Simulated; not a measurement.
# TlMg4B3, BLYP: a self-consistent calculation at fixed positions

Program: an electronic-structure code (development build), plane waves with its own PAW datasets. The cell is a known structure type with other elements put in, then strained and with its atoms displaced. It was generated, and needn't be a real material.

## Input

Lengths are in Å, energies in eV and positions fractional. Keys for the starting density, mixing and convergence are left out.

```yaml
crystal:
  lattice:
    - [4.230723, -0.00207, -0.030726]
    - [-0.00207, 4.179385, 0.008834]
    - [-0.057402, 0.016503, 7.853489]
  atoms:
    - { symbol: Tl, position: [0.028488, 0.00568, 0.002728] }
    - { symbol: Mg, position: [0.983699, 0.516491, 0.323598] }
    - { symbol: Mg, position: [0.504758, 0.965134, 0.323182] }
    - { symbol: Mg, position: [0.998699, 0.503952, 0.684151] }
    - { symbol: Mg, position: [0.515386, 0.012925, 0.680113] }
    - { symbol: B, position: [0.983325, 0.004067, 0.507842] }
    - { symbol: B, position: [0.507685, 0.509538, 0.147866] }
    - { symbol: B, position: [0.496346, 0.505062, 0.862005] }
kpoints:
  mp_grid: { grid: [4, 4, 3], shift: [0.0, 0.0, 0.5] }
magnetization:
  spin_polarized: false
scf:
  occupations: { method: fermi_dirac }
  lower_state_search: "off"
hamiltonian:
  pseudopotentials: { kind: paw }
  xc: blyp
basis:
  ecutwfc: 420
```

## Result

- Free energy: -19643.6237 eV per cell, -2455.4530 eV per atom (its zero depends on the PAW datasets)
- Energy extrapolated to zero smearing: -19643.5201 eV per cell
- Valence electrons: 62
- k-points at the start of the run: 26
- Spin: not polarised

Electrons near each atom are the smooth valence density's integral over a sphere (radii in Å: Tl 1.40, Mg 1.40, B 1.15). The spheres may overlap, only waves up to 11 Å⁻¹ are summed, and the values aren't ionic charges.

| Atom | Electrons |
|---|---|
| Tl 1 | 11.26 |
| Mg 2 | 9.06 |
| Mg 3 | 9.07 |
| Mg 4 | 9.06 |
| Mg 5 | 9.06 |
| B 6 | 2.57 |
| B 7 | 2.39 |
| B 8 | 2.37 |

Long-wave Fourier components of the smooth valence density, as its integral over the cell times exp(-iG·r), in electrons:

| h k l | d, Å | Re | Im |
|---|---|---|---|
| 0 0 1 | 7.853 | -3.69 | 0.10 |
| 1 0 0 | 4.230 | 7.09 | 0.60 |
| 0 1 0 | 4.179 | 7.02 | 1.97 |
| 0 0 2 | 3.926 | -10.1 | 0.23 |
| 1 0 -1 | 3.747 | 3.95 | -2.69 |
| 1 0 1 | 3.702 | 4.46 | -2.29 |
| 0 1 1 | 3.696 | 6.75 | -1.02 |
| 0 1 -1 | 3.683 | 1.36 | -1.11 |
| 1 -1 0 | 2.974 | -17.0 | -0.52 |
| 1 1 0 | 2.972 | -17.2 | -1.47 |
| 1 0 -2 | 2.899 | 8.50 | -1.87 |
| 0 1 2 | 2.868 | 6.88 | -2.18 |
| 1 0 2 | 2.857 | 8.13 | -2.24 |
| 0 1 -2 | 2.856 | 11.0 | -0.69 |

This state isn't known to be the ground state.
